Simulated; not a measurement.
# Cl8Sc2Li2, PBE: a self-consistent calculation at fixed positions

Program: an electronic-structure code (development build), plane waves with its own PAW datasets. The cell is a known structure type with other elements put in, then strained and with its atoms displaced. It was generated, and needn't be a real material.

## Input

Lengths are in Å, energies in eV and positions fractional. Keys for the starting density, mixing and convergence are left out.

```yaml
crystal:
  lattice:
    - [0.029551, 6.147469, -0.076846]
    - [6.21189, 0.029551, -0.049699]
    - [3.170987, 3.166234, -6.308114]
  atoms:
    - { symbol: Cl, position: [0.086142, 0.399066, 0.878301] }
    - { symbol: Cl, position: [0.845115, 0.997572, 0.398137] }
    - { symbol: Cl, position: [0.440665, 0.732897, 0.914467] }
    - { symbol: Cl, position: [0.259691, 0.585571, 0.424219] }
    - { symbol: Cl, position: [0.89922, 0.675069, 0.045169] }
    - { symbol: Cl, position: [0.155177, 0.071305, 0.610855] }
    - { symbol: Cl, position: [0.497867, 0.237122, 0.085123] }
    - { symbol: Cl, position: [0.68884, 0.330504, 0.625174] }
    - { symbol: Sc, position: [0.8646, 0.610436, 0.750821] }
    - { symbol: Sc, position: [0.152689, 0.412482, 0.24363] }
    - { symbol: Li, position: [0.371441, 0.141084, 0.706105] }
    - { symbol: Li, position: [0.650574, 0.892797, 0.254044] }
kpoints:
  mp_grid: { grid: [4, 3, 3], shift: [0.0, 0.0, 0.5] }
magnetization:
  spin_polarized: false
scf:
  occupations: { method: fermi_dirac }
  lower_state_search: "off"
hamiltonian:
  pseudopotentials: { kind: paw }
  xc: pbe
basis:
  ecutwfc: 420
```

## Result

- Free energy: -13336.5327 eV per cell, -1111.3777 eV per atom (its zero depends on the PAW datasets)
- Energy extrapolated to zero smearing: -13336.5327 eV per cell
- Valence electrons: 84
- k-points at the start of the run: 19
- Spin: not polarised

Electrons near each atom are the smooth valence density's integral over a sphere (radii in Å: Cl 1.28, Sc 1.40, Li 1.40). The spheres may overlap, only waves up to 11 Å⁻¹ are summed, and the values aren't ionic charges.

| Atom | Electrons |
|---|---|
| Cl 1 | 6.41 |
| Cl 2 | 6.26 |
| Cl 3 | 6.32 |
| Cl 4 | 6.31 |
| Cl 5 | 6.31 |
| Cl 6 | 6.33 |
| Cl 7 | 6.29 |
| Cl 8 | 6.29 |
| Sc 9 | 9.64 |
| Sc 10 | 9.55 |
| Li 11 | 3.83 |
| Li 12 | 2.80 |

Long-wave Fourier components of the smooth valence density, as its integral over the cell times exp(-iG·r), in electrons:

| h k l | d, Å | Re | Im |
|---|---|---|---|
| 0 0 1 | 6.243 | 1.05 | 4.21 |
| 0 1 1 | 5.596 | -11.5 | 3.11 |
| 1 0 1 | 5.569 | -10.8 | 2.30 |
| 0 1 0 | 5.526 | -15.0 | -2.21 |
| 1 0 0 | 5.461 | 10.2 | -2.50 |
| 1 1 1 | 4.389 | 3.83 | -0.75 |
| 1 -1 0 | 4.349 | -1.31 | 1.54 |
| 1 1 2 | 3.640 | 14.4 | 2.49 |
| 1 -1 1 | 3.579 | 14.3 | -4.35 |
| 1 -1 -1 | 3.558 | -20.4 | -1.19 |
| 1 1 0 | 3.542 | -14.1 | 6.73 |
| 1 0 2 | 3.486 | -2.21 | 3.16 |
| 0 1 2 | 3.483 | -4.81 | -0.56 |
| 0 1 -1 | 3.432 | -4.74 | 6.04 |

This state isn't known to be the ground state.
